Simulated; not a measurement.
# SnCoS4Cu2, r2SCAN: a self-consistent calculation at fixed positions

Program: an electronic-structure code (development build), plane waves with its own PAW datasets. The cell matches entry 1533607 of the Crystallography Open Database, at 0.984 times its volume per atom.

## Input

Lengths are in Å, energies in eV and positions fractional. Keys for the starting density, mixing and convergence are left out.

```yaml
crystal:
  lattice:
    - [-2.68285152, 2.68285152, 5.36460913]
    - [2.68285152, -2.68285152, 5.36460913]
    - [2.68285152, 2.68285152, -5.36460913]
  atoms:
    - { symbol: Sn, position: [0.5, 0.5, 0.0] }
    - { symbol: Co, position: [0.0, 0.0, 0.0] }
    - { symbol: S, position: [0.3753, 0.3753, 0.4842] }
    - { symbol: S, position: [0.6247, 0.1089, 0.0] }
    - { symbol: S, position: [0.8911, 0.8911, 0.5158] }
    - { symbol: S, position: [0.1089, 0.6247, 0.0] }
    - { symbol: Cu, position: [0.75, 0.25, 0.5] }
    - { symbol: Cu, position: [0.25, 0.75, 0.5] }
kpoints:
  mp_grid: { grid: [4, 4, 5], shift: [0.5, 0.5, 0.5] }
magnetization:
  spin_polarized: true
scf:
  occupations: { method: fermi_dirac, width: 0.0161 }
hamiltonian:
  pseudopotentials: { kind: paw }
  xc: r2scan
basis:
  ecutwfc: 500
```

## Result

- Free energy: -28059.6070 eV per cell, -3507.4509 eV per atom (its zero depends on the PAW datasets)
- Energy extrapolated to zero smearing: -28059.6070 eV per cell
- Valence electrons: 93
- k-points at the start of the run: 26
- Spin: collinear
- Total spin moment of the cell: about 3.0 μB

Electrons near each atom are the smooth valence density's integral over a sphere (radii in Å: Sn 1.40, Co 1.39, S 1.32, Cu 1.40). The spheres may overlap, only waves up to 11 Å⁻¹ are summed, and the values aren't ionic charges. The spin moments are the program's own, from other spheres that don't overlap.

| Atom | Electrons | Spin moment, μB |
|---|---|---|
| Sn 1 | 12.40 | 0.01 |
| Co 2 | 16.49 | 2.32 |
| S 3 | 5.51 | 0.06 |
| S 4 | 5.51 | 0.06 |
| S 5 | 5.51 | 0.06 |
| S 6 | 5.51 | 0.06 |
| Cu 7 | 18.89 | 0.08 |
| Cu 8 | 18.89 | 0.08 |

Long-wave Fourier components of the smooth valence density, as its integral over the cell times exp(-iG·r), in electrons:

| h k l | d, Å | Re | Im |
|---|---|---|---|
| 1 1 -1 | 5.365 | -9.99 | 0.00 |
| 0 1 0 | 4.799 | 4.57 | 0.00 |
| 0 1 -1 | 4.799 | 4.57 | 0.00 |
| 1 0 0 | 4.799 | 4.57 | 0.00 |
| 1 0 -1 | 4.799 | 4.57 | 0.00 |
| 0 0 1 | 3.794 | -8.58 | 0.00 |
| 1 -1 0 | 3.794 | -8.58 | 0.00 |
| 0 2 -1 | 3.098 | 50.6 | -11.1 |
| 1 1 0 | 3.098 | 50.6 | 11.1 |
| 1 1 -2 | 3.098 | 50.6 | 11.1 |
| 2 0 -1 | 3.098 | 50.6 | -11.1 |
| 1 2 -2 | 2.976 | 4.06 | 0.00 |
| 1 2 -1 | 2.976 | 4.06 | 0.00 |
| 2 1 -2 | 2.976 | 4.06 | 0.00 |

This state isn't known to be the ground state.
